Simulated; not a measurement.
# RbSb, a composed functional: a self-consistent calculation at fixed positions

Program: an electronic-structure code (development build), plane waves with its own PAW datasets. The cell is a known structure type with other elements put in, then strained and with its atoms displaced. It was generated, and needn't be a real material.

## Input

Lengths are in Å, energies in eV and positions fractional. Keys for the starting density, mixing and convergence are left out.

```yaml
crystal:
  lattice:
    - [4.155763, 0.005598, -0.027987]
    - [0.005598, 4.226599, 0.048287]
    - [-0.027987, 0.048287, 4.162695]
  atoms:
    - { symbol: Rb, position: [0.991077, 0.003997, 0.040593] }
    - { symbol: Sb, position: [0.416922, 0.562105, 0.552967] }
kpoints:
  mp_grid: { grid: [4, 4, 4], shift: [0.5, 0.5, 0.5] }
magnetization:
  spin_polarized: false
scf:
  occupations: { method: fermi_dirac, width: 0.018 }
  lower_state_search: "off"
hamiltonian:
  pseudopotentials: { kind: paw }
  xc:
    exchange: { pbe: { weight: 1.0, kappa: 0.872, mu: 0.1767 } }
    correlation: pbe
basis:
  ecutwfc: 420
```

## Result

- Free energy: -9690.3235 eV per cell, -4845.1618 eV per atom (its zero depends on the PAW datasets)
- Energy extrapolated to zero smearing: -9690.3200 eV per cell
- Valence electrons: 24
- k-points at the start of the run: 32
- Spin: not polarised

Electrons near each atom are the smooth valence density's integral over a sphere (radii in Å: Rb 1.40, Sb 1.40). The spheres may overlap, only waves up to 11 Å⁻¹ are summed, and the values aren't ionic charges.

| Atom | Electrons |
|---|---|
| Rb 1 | 7.51 |
| Sb 2 | 12.96 |

Long-wave Fourier components of the smooth valence density, as its integral over the cell times exp(-iG·r), in electrons:

| h k l | d, Å | Re | Im |
|---|---|---|---|
| 0 1 0 | 4.226 | -4.51 | 4.10 |
| 0 0 1 | 4.162 | -4.92 | 2.17 |
| 1 0 0 | 4.155 | -3.88 | -5.20 |
| 0 1 1 | 3.000 | 10.6 | -6.99 |
| 1 1 0 | 2.967 | 12.7 | 1.27 |
| 1 0 -1 | 2.961 | 9.60 | 7.85 |
| 1 -1 0 | 2.959 | 9.37 | 7.25 |
| 0 1 -1 | 2.932 | 12.5 | 0.41 |
| 1 0 1 | 2.921 | 12.4 | 0.85 |
| 1 -1 -1 | 2.441 | 0.58 | -5.89 |
| 1 1 1 | 2.424 | -4.12 | 0.77 |
| 1 1 -1 | 2.409 | -3.54 | -2.37 |
| 1 -1 1 | 2.382 | -3.04 | -4.40 |
| 0 2 0 | 2.113 | 6.57 | -4.50 |

This state isn't known to be the ground state.
